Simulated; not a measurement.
# Mg4Cr8O16, a composed functional: a self-consistent calculation at fixed positions

Program: an electronic-structure code (development build), plane waves with its own PAW datasets. The cell is a slab in vacuum. It was generated, and needn't be a real material.

## Input

Lengths are in Å, energies in eV and positions fractional. Keys for the starting density, mixing and convergence are left out.

```yaml
crystal:
  lattice:
    - [6.015242, 0.0, 0.0]
    - [3.033044, -5.133699, 0.0]
    - [0.0, 0.0, 23.354404]
  atoms:
    - { symbol: Mg, position: [0.145659, 0.13529, 0.006686], spin: 0.0 }
    - { symbol: Mg, position: [0.521576, 0.461676, 0.222563], spin: 0.0 }
    - { symbol: Mg, position: [0.18306, 0.13578, 0.168672], spin: 0.0 }
    - { symbol: Mg, position: [0.528979, 0.439131, 0.384953], spin: 0.0 }
    - { symbol: Cr, position: [0.669112, 0.656241, 0.08675], spin: 3.0 }
    - { symbol: Cr, position: [0.004104, 0.962144, 0.308544], spin: 3.0 }
    - { symbol: Cr, position: [0.138228, 0.655588, 0.090861], spin: 3.0 }
    - { symbol: Cr, position: [0.522815, 0.966582, 0.305093], spin: 3.0 }
    - { symbol: Cr, position: [0.657954, 0.143893, 0.09205], spin: 3.0 }
    - { symbol: Cr, position: [0.025157, 0.429019, 0.312189], spin: 3.0 }
    - { symbol: Cr, position: [0.827824, 0.813471, 0.196223], spin: 3.0 }
    - { symbol: Cr, position: [0.16779, 0.148443, 0.41733], spin: 3.0 }
    - { symbol: O, position: [0.314117, 0.331917, 0.04065], spin: 0.0 }
    - { symbol: O, position: [0.68837, 0.661032, 0.26175], spin: 0.0 }
    - { symbol: O, position: [0.562328, 0.940748, 0.143082], spin: 0.0 }
    - { symbol: O, position: [0.869404, 0.285719, 0.357836], spin: 0.0 }
    - { symbol: O, position: [0.320454, 0.766024, 0.035501], spin: 0.0 }
    - { symbol: O, position: [0.685033, 0.100062, 0.258318], spin: 0.0 }
    - { symbol: O, position: [0.792644, 0.822823, 0.048585], spin: 0.0 }
    - { symbol: O, position: [0.179849, 0.103152, 0.260709], spin: 0.0 }
    - { symbol: O, position: [0.791916, 0.336618, 0.042155], spin: 0.0 }
    - { symbol: O, position: [0.124162, 0.639804, 0.253563], spin: 0.0 }
    - { symbol: O, position: [0.95937, 0.983143, 0.14873], spin: 0.0 }
    - { symbol: O, position: [0.337659, 0.281615, 0.3567], spin: 0.0 }
    - { symbol: O, position: [0.523639, 0.43599, 0.138372], spin: 0.0 }
    - { symbol: O, position: [0.881539, 0.763324, 0.351024], spin: 0.0 }
    - { symbol: O, position: [0.965266, 0.509976, 0.147035], spin: 0.0 }
    - { symbol: O, position: [0.321927, 0.84465, 0.355922], spin: 0.0 }
kpoints:
  mp_grid: { grid: [4, 4, 1], shift: [0.5, 0.0, 0.0] }
magnetization:
  spin_polarized: true
scf:
  occupations: { method: fermi_dirac }
hamiltonian:
  pseudopotentials: { kind: paw }
  xc: { exchange: rpbe, correlation: lyp }
basis:
  ecutwfc: 420
```

## Result

- Free energy: -43906.8570 eV per cell, -1568.1020 eV per atom (its zero depends on the PAW datasets)
- Energy extrapolated to zero smearing: -43906.6061 eV per cell
- Valence electrons: 248
- k-points at the start of the run: 8
- Spin: collinear

Electrons near each atom are the smooth valence density's integral over a sphere (radii in Å: Mg 1.40, Cr 1.40, O 0.95). The spheres may overlap, only waves up to 11 Å⁻¹ are summed, and the values aren't ionic charges. The spin moments are the program's own, from other spheres that don't overlap.

| Atom | Electrons | Spin moment, μB |
|---|---|---|
| Mg 1 | 9.21 | 0.00 |
| Mg 2 | 9.34 | 0.00 |
| Mg 3 | 9.36 | 0.00 |
| Mg 4 | 9.45 | 0.00 |
| Cr 5 | 14.11 | 1.90 |
| Cr 6 | 13.90 | 2.24 |
| Cr 7 | 13.47 | 2.31 |
| Cr 8 | 14.09 | 2.16 |
| Cr 9 | 14.06 | 2.02 |
| Cr 10 | 14.06 | 2.14 |
| Cr 11 | 14.20 | -2.14 |
| Cr 12 | 13.06 | -3.14 |
| O 13 | 5.60 | -0.04 |
| O 14 | 5.75 | 0.02 |
| O 15 | 5.85 | -0.01 |
| O 16 | 5.81 | -0.01 |
| O 17 | 5.60 | -0.01 |
| O 18 | 5.79 | 0.02 |
| O 19 | 5.76 | -0.01 |
| O 20 | 5.72 | 0.01 |
| O 21 | 5.65 | -0.03 |
| O 22 | 5.69 | -0.02 |
| O 23 | 5.76 | -0.01 |
| O 24 | 5.78 | -0.01 |
| O 25 | 5.74 | 0.01 |
| O 26 | 5.67 | -0.04 |
| O 27 | 5.76 | 0.00 |
| O 28 | 5.70 | -0.01 |

Long-wave Fourier components of the smooth valence density, as its integral over the cell times exp(-iG·r), in electrons:

| h k l | d, Å | Re | Im |
|---|---|---|---|
| 0 0 1 | 23.354 | 43.6 | -174 |
| 0 0 2 | 11.677 | -34.1 | -18.3 |
| 0 0 3 | 7.785 | 39.8 | -40.0 |
| 0 0 4 | 5.839 | -26.4 | -52.7 |
| 1 1 0 | 5.201 | -14.2 | -0.95 |
| 1 0 0 | 5.179 | 13.5 | 4.59 |
| 0 1 0 | 5.134 | 14.1 | -2.60 |
| 1 1 1 | 5.077 | 7.34 | 26.8 |
| 1 1 -1 | 5.077 | -4.95 | 0.82 |
| 1 0 1 | 5.056 | 6.21 | 5.17 |
| 1 0 -1 | 5.056 | -13.7 | 25.8 |
| 0 1 1 | 5.014 | -0.81 | 3.82 |
| 0 1 -1 | 5.014 | -8.71 | 26.3 |
| 1 1 2 | 4.751 | 33.7 | -14.3 |

This state isn't known to be the ground state.
